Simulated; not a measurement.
# Ca3Ge4, PBE: a self-consistent calculation at fixed positions

Program: an electronic-structure code (development build), plane waves with its own PAW datasets. The cell is a crystal's, with a point defect. It was generated, and needn't be a real material.

## Input

Lengths are in Å, energies in eV and positions fractional. Keys for the starting density, mixing and convergence are left out.

```yaml
crystal:
  lattice:
    - [6.766772, 0.001117, -0.122126]
    - [0.001052, 6.480059, -0.031807]
    - [-0.074243, -0.020537, 4.161251]
  atoms:
    - { symbol: Ca, position: [0.202381, 0.009818, 0.251896] }
    - { symbol: Ca, position: [0.70645, 0.478984, 0.752803] }
    - { symbol: Ca, position: [0.302211, 0.510324, 0.247149] }
    - { symbol: Ge, position: [0.595579, 0.196433, 0.255501] }
    - { symbol: Ge, position: [0.408757, 0.807793, 0.747074] }
    - { symbol: Ge, position: [0.079635, 0.301738, 0.727747] }
    - { symbol: Ge, position: [0.913198, 0.701852, 0.244688] }
kpoints:
  mp_grid: { grid: [3, 3, 4], shift: [0.5, 0.5, 0.5] }
magnetization:
  spin_polarized: false
scf:
  occupations: { method: methfessel_paxton, width: 0.0257 }
  lower_state_search: "off"
hamiltonian:
  pseudopotentials: { kind: paw }
  xc: pbe
basis:
  ecutwfc: 420
```

## Result

- Free energy: -22628.0194 eV per cell, -3232.5742 eV per atom (its zero depends on the PAW datasets)
- Energy extrapolated to zero smearing: -22628.0194 eV per cell
- Valence electrons: 86
- k-points at the start of the run: 18
- Spin: not polarised

Electrons near each atom are the smooth valence density's integral over a sphere (radii in Å: Ca 1.40, Ge 1.40). The spheres may overlap, only waves up to 11 Å⁻¹ are summed, and the values aren't ionic charges.

| Atom | Electrons |
|---|---|
| Ca 1 | 8.63 |
| Ca 2 | 8.60 |
| Ca 3 | 8.62 |
| Ge 4 | 12.64 |
| Ge 5 | 12.76 |
| Ge 6 | 12.76 |
| Ge 7 | 12.66 |

Long-wave Fourier components of the smooth valence density, as its integral over the cell times exp(-iG·r), in electrons:

| h k l | d, Å | Re | Im |
|---|---|---|---|
| 1 0 0 | 6.763 | -1.70 | -7.34 |
| 0 1 0 | 6.480 | -7.55 | -1.10 |
| 1 1 0 | 4.679 | -4.39 | -7.72 |
| 1 -1 0 | 4.679 | -8.51 | -6.98 |
| 0 0 1 | 4.159 | -1.65 | -7.13 |
| 1 0 -1 | 3.601 | -4.49 | 2.46 |
| 0 1 -1 | 3.516 | -1.16 | 8.04 |
| 1 0 1 | 3.487 | 3.34 | -0.64 |
| 0 1 1 | 3.485 | 0.89 | -4.20 |
| 2 0 0 | 3.382 | 2.99 | -2.63 |
| 0 2 0 | 3.240 | -14.0 | 0.89 |
| 1 1 -1 | 3.159 | -36.7 | 2.65 |
| 1 -1 -1 | 3.136 | 25.3 | 1.88 |
| 1 -1 1 | 3.082 | -24.5 | -4.86 |

This state isn't known to be the ground state.
